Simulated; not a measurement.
# Pb2Pd4Pr4, r2SCAN: a self-consistent calculation at fixed positions

Program: an electronic-structure code (development build), plane waves with its own PAW datasets. The cell is strained, with displaced atoms. It was generated, and needn't be a real material.

## Input

Lengths are in Å, energies in eV and positions fractional. Keys for the starting density, mixing and convergence are left out.

```yaml
crystal:
  lattice:
    - [8.076421, -0.007396, 0.02632]
    - [-0.007396, 8.013553, -0.0079]
    - [0.012817, -0.003847, 3.90748]
  atoms:
    - { symbol: Pb, position: [0.030062, 0.986985, 0.995871] }
    - { symbol: Pb, position: [0.524053, 0.484177, 0.032821] }
    - { symbol: Pd, position: [0.379422, 0.868288, 0.022767], spin: 1.0 }
    - { symbol: Pd, position: [0.109712, 0.367447, 0.042569], spin: 1.0 }
    - { symbol: Pd, position: [0.641387, 0.104402, 0.902376], spin: 1.0 }
    - { symbol: Pd, position: [0.869342, 0.616304, 0.96534], spin: 1.0 }
    - { symbol: Pr, position: [0.17951, 0.693044, 0.53322], spin: 2.0 }
    - { symbol: Pr, position: [0.293347, 0.188038, 0.50674], spin: 2.0 }
    - { symbol: Pr, position: [0.830404, 0.330775, 0.509142], spin: 2.0 }
    - { symbol: Pr, position: [0.674653, 0.837105, 0.480551], spin: 2.0 }
kpoints:
  mp_grid: { grid: [3, 3, 5], shift: [0.5, 0.0, 0.5] }
magnetization:
  spin_polarized: true
scf:
  occupations: { method: fermi_dirac }
hamiltonian:
  pseudopotentials: { kind: paw }
  xc: r2scan
basis:
  ecutwfc: 500
```

## Result

- Free energy: -79587.5316 eV per cell, -7958.7532 eV per atom (its zero depends on the PAW datasets)
- Energy extrapolated to zero smearing: -79587.3833 eV per cell
- Valence electrons: 152
- k-points at the start of the run: 23
- Spin: collinear
- Total spin moment of the cell: about 9.3 μB

Electrons near each atom are the smooth valence density's integral over a sphere (radii in Å: Pb 1.40, Pd 1.40, Pr 1.40). The spheres may overlap, only waves up to 11 Å⁻¹ are summed, and the values aren't ionic charges. The spin moments are the program's own, from other spheres that don't overlap.

| Atom | Electrons | Spin moment, μB |
|---|---|---|
| Pb 1 | 12.13 | -0.01 |
| Pb 2 | 12.07 | -0.01 |
| Pd 3 | 17.36 | -0.04 |
| Pd 4 | 17.41 | -0.04 |
| Pd 5 | 17.35 | -0.04 |
| Pd 6 | 17.35 | -0.03 |
| Pr 7 | 10.45 | 2.19 |
| Pr 8 | 10.46 | 2.19 |
| Pr 9 | 10.47 | 2.16 |
| Pr 10 | 10.45 | 2.12 |

Long-wave Fourier components of the smooth valence density, as its integral over the cell times exp(-iG·r), in electrons:

| h k l | d, Å | Re | Im |
|---|---|---|---|
| 1 0 0 | 8.076 | 3.66 | 1.50 |
| 0 1 0 | 8.014 | 1.61 | 0.60 |
| 1 -1 0 | 5.694 | -16.9 | 0.31 |
| 1 1 0 | 5.683 | -16.3 | -7.27 |
| 2 0 0 | 4.038 | -2.56 | -7.71 |
| 0 2 0 | 4.007 | 2.50 | 6.85 |
| 0 0 1 | 3.907 | 40.6 | 5.10 |
| 2 -1 0 | 3.609 | 13.7 | -6.36 |
| 2 1 0 | 3.603 | -21.5 | -4.97 |
| 1 -2 0 | 3.592 | -20.0 | 9.71 |
| 1 2 0 | 3.587 | 14.8 | 7.22 |
| 1 0 1 | 3.526 | -8.01 | -0.07 |
| 0 1 -1 | 3.515 | -2.37 | -3.63 |
| 0 1 1 | 3.509 | 0.28 | 8.27 |

This state isn't known to be the ground state. An open f shell has many self-consistent states, and a run often ends in a higher one.
